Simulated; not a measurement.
# MnI2, CAM-B3LYP: a self-consistent calculation at fixed positions

Program: an electronic-structure code (development build), plane waves with its own PAW datasets. The cell is a known structure type with other elements put in, at an estimated volume. It was generated, and needn't be a real material.

## Input

Lengths are in Å, energies in eV and positions fractional. Keys for the starting density, mixing and convergence are left out.

```yaml
crystal:
  lattice:
    - [4.197197, 0.0, 0.0]
    - [-2.098599, 3.634882, 0.0]
    - [-2.098599, 1.211627, 7.07763]
  atoms:
    - { symbol: Mn, position: [0.0, 0.0, 0.0], spin: 4.5 }
    - { symbol: I, position: [0.25, 0.75, 0.75], spin: 0.0 }
    - { symbol: I, position: [0.75, 0.25, 0.25], spin: 0.0 }
kpoints:
  mp_grid: { grid: [5, 5, 3], shift: [0, 0, 0] }
magnetization:
  spin_polarized: true
scf:
  occupations: { method: fermi_dirac }
hamiltonian:
  pseudopotentials: { kind: paw }
  xc: cam_b3lyp
basis:
  ecutwfc: 420
```

## Result

- Free energy: -18980.2444 eV per cell, -6326.7481 eV per atom (its zero depends on the PAW datasets)
- Energy extrapolated to zero smearing: -18980.2444 eV per cell
- Valence electrons: 49
- k-points at the start of the run: 24
- Spin: collinear
- Total spin moment of the cell: about 5.0 μB

Electrons near each atom are the smooth valence density's integral over a sphere (radii in Å: Mn 1.40, I 1.40). The spheres may overlap, only waves up to 11 Å⁻¹ are summed, and the values aren't ionic charges. The spin moments are the program's own, from other spheres that don't overlap.

| Atom | Electrons | Spin moment, μB |
|---|---|---|
| Mn 1 | 13.60 | 4.67 |
| I 2 | 15.13 | 0.07 |
| I 3 | 15.13 | 0.07 |

Long-wave Fourier components of the smooth valence density, as the integral over the cell of the density times exp(-iG·r), in electrons:

| h k l | d, Å | Re | Im |
|---|---|---|---|
| 0 0 1 | 7.078 | 13.7 | 0.00 |
| 0 1 0 | 3.583 | 11.2 | 0.00 |
| 1 0 0 | 3.583 | 11.2 | 0.00 |
| 1 -1 -1 | 3.583 | 11.2 | 0.00 |
| 0 0 2 | 3.539 | -11.9 | 0.00 |
| 0 1 1 | 3.439 | -11.6 | 0.00 |
| 1 0 -1 | 3.439 | -11.6 | 0.00 |
| 1 -1 0 | 3.439 | -11.6 | 0.00 |
| 0 1 -1 | 2.999 | 30.5 | 0.00 |
| 1 0 1 | 2.999 | 30.5 | 0.00 |
| 1 -1 -2 | 2.999 | 30.5 | 0.00 |
| 1 -1 1 | 2.761 | 9.67 | 0.00 |
| 0 1 2 | 2.761 | 9.67 | 0.00 |
| 1 0 -2 | 2.761 | 9.67 | 0.00 |

This state isn't known to be the ground state.
